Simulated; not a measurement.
# Cu2Gd6Fe, PBE: a self-consistent calculation at fixed positions

Program: an electronic-structure code (development build), plane waves with its own PAW datasets. The cell is a known structure type with other elements put in, then strained and with its atoms displaced. It was generated, and needn't be a real material.

## Input

Lengths are in Å, energies in eV and positions fractional. Keys for the starting density, mixing and convergence are left out.

```yaml
crystal:
  lattice:
    - [7.551232, 0.133816, 0.075538]
    - [-3.659728, 6.84422, 0.00092]
    - [0.038234, 0.022612, 3.894201]
  atoms:
    - { symbol: Cu, position: [0.669442, 0.331174, 0.501184] }
    - { symbol: Cu, position: [0.341391, 0.670701, 0.490303] }
    - { symbol: Gd, position: [0.760226, 0.010115, 0.485104] }
    - { symbol: Gd, position: [0.237025, 0.245271, 0.499147] }
    - { symbol: Gd, position: [0.020728, 0.776668, 0.489845] }
    - { symbol: Gd, position: [0.409961, 0.002939, 0.005822] }
    - { symbol: Gd, position: [0.603562, 0.599056, 0.003817] }
    - { symbol: Gd, position: [0.999182, 0.403832, 0.982847] }
    - { symbol: Fe, position: [0.006904, 0.008649, 0.015226] }
kpoints:
  mp_grid: { grid: [3, 3, 5], shift: [0.0, 0.5, 0.0] }
magnetization:
  spin_polarized: false
scf:
  occupations: { method: fermi_dirac }
  lower_state_search: "off"
hamiltonian:
  pseudopotentials: { kind: paw }
  xc: pbe
basis:
  ecutwfc: 420
```

## Result

- Free energy: -73683.2264 eV per cell, -8187.0252 eV per atom (its zero depends on the PAW datasets)
- Energy extrapolated to zero smearing: -73680.9839 eV per cell
- Valence electrons: 162
- k-points at the start of the run: 23
- Spin: not polarised

Electrons near each atom are the smooth valence density's integral over a sphere (radii in Å: Cu 1.40, Gd 1.40, Fe 1.40). The spheres may overlap, only waves up to 11 Å⁻¹ are summed, and the values aren't ionic charges.

| Atom | Electrons |
|---|---|
| Cu 1 | 18.48 |
| Cu 2 | 18.48 |
| Gd 3 | 16.12 |
| Gd 4 | 16.11 |
| Gd 5 | 16.10 |
| Gd 6 | 15.95 |
| Gd 7 | 15.89 |
| Gd 8 | 15.93 |
| Fe 9 | 15.95 |

Long-wave Fourier components of the smooth valence density, as its integral over the cell times exp(-iG·r), in electrons:

| h k l | d, Å | Re | Im |
|---|---|---|---|
| 0 1 0 | 6.908 | 6.57 | -2.01 |
| 1 0 0 | 6.721 | 4.42 | -0.88 |
| 1 -1 0 | 6.529 | 2.87 | 1.25 |
| 1 1 0 | 3.992 | 20.4 | -5.33 |
| 0 0 1 | 3.893 | -19.3 | -3.60 |
| 1 -2 0 | 3.872 | 15.3 | -3.25 |
| 2 -1 0 | 3.773 | 17.9 | -0.17 |
| 0 2 0 | 3.454 | 4.31 | -0.06 |
| 0 1 1 | 3.408 | 8.21 | -3.06 |
| 1 0 1 | 3.403 | 7.24 | 1.59 |
| 0 1 -1 | 3.376 | 3.59 | 3.41 |
| 1 -1 1 | 3.361 | 8.36 | -2.91 |
| 2 0 0 | 3.360 | 5.61 | -4.02 |
| 1 0 -1 | 3.336 | 7.46 | 1.01 |

This state isn't known to be the ground state.
